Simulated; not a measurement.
# Ti2O6Ba, r2SCAN: a self-consistent calculation at fixed positions

Program: an electronic-structure code (development build), plane waves with its own PAW datasets. The cell is a known structure type with other elements put in, at an estimated volume. It was generated, and needn't be a real material.

## Input

Lengths are in Å, energies in eV and positions fractional. Keys for the starting density, mixing and convergence are left out.

```yaml
crystal:
  lattice:
    - [0.0, 3.907082, 0.0]
    - [5.017698, -1.953541, 0.0]
    - [-1.550041, 1.953541, -6.297237]
  atoms:
    - { symbol: Ti, position: [0.822, 0.2495, 0.6055] }
    - { symbol: Ti, position: [0.178, 0.7505, 0.3945] }
    - { symbol: O, position: [0.298, 0.185, 0.589] }
    - { symbol: O, position: [0.702, 0.815, 0.411] }
    - { symbol: Ba, position: [0.0, 0.0, 0.0] }
    - { symbol: O, position: [0.974, 0.634, 0.686] }
    - { symbol: O, position: [0.026, 0.366, 0.314] }
    - { symbol: O, position: [0.66, 0.203, 0.883] }
    - { symbol: O, position: [0.34, 0.797, 0.117] }
kpoints:
  mp_grid: { grid: [5, 4, 3], shift: [0.0, 0.5, 0.0] }
magnetization:
  spin_polarized: false
scf:
  occupations: { method: methfessel_paxton, width: 0.0915 }
  lower_state_search: "off"
hamiltonian:
  pseudopotentials: { kind: paw }
  xc: r2scan
basis:
  ecutwfc: 500
```

## Result

- Free energy: -14391.9451 eV per cell, -1599.1050 eV per atom (its zero depends on the PAW datasets)
- Energy extrapolated to zero smearing: -14391.9439 eV per cell
- Valence electrons: 70
- k-points at the start of the run: 30
- Spin: not polarised

Electrons near each atom are the smooth valence density's integral over a sphere (radii in Å: Ti 1.40, O 0.95, Ba 1.40). The spheres may overlap, only waves up to 11 Å⁻¹ are summed, and the values aren't ionic charges.

| Atom | Electrons |
|---|---|
| Ti 1 | 11.76 |
| Ti 2 | 11.76 |
| O 3 | 5.69 |
| O 4 | 5.69 |
| Ba 5 | 7.55 |
| O 6 | 5.67 |
| O 7 | 5.67 |
| O 8 | 5.63 |
| O 9 | 5.63 |

Long-wave Fourier components of the smooth valence density, as its integral over the cell times exp(-iG·r), in electrons:

| h k l | d, Å | Re | Im |
|---|---|---|---|
| 0 0 1 | 6.297 | -14.3 | 0.00 |
| 0 1 0 | 4.872 | 6.57 | 0.00 |
| 0 1 -1 | 4.395 | -8.45 | 0.00 |
| 1 0 0 | 3.570 | 13.0 | 0.00 |
| 1 -1 1 | 3.570 | 13.0 | 0.00 |
| 0 1 1 | 3.473 | 19.7 | 0.00 |
| 1 0 1 | 3.405 | -16.8 | 0.00 |
| 1 -1 0 | 3.405 | -16.8 | 0.00 |
| 0 0 2 | 3.149 | 5.81 | 0.00 |
| 0 1 -2 | 2.990 | 17.2 | 0.00 |
| 1 0 -1 | 2.874 | 3.26 | 0.00 |
| 1 -1 2 | 2.874 | 3.26 | 0.00 |
| 1 0 2 | 2.631 | -4.85 | 0.00 |
| 1 -1 -1 | 2.631 | -4.85 | 0.00 |

This state isn't known to be the ground state.
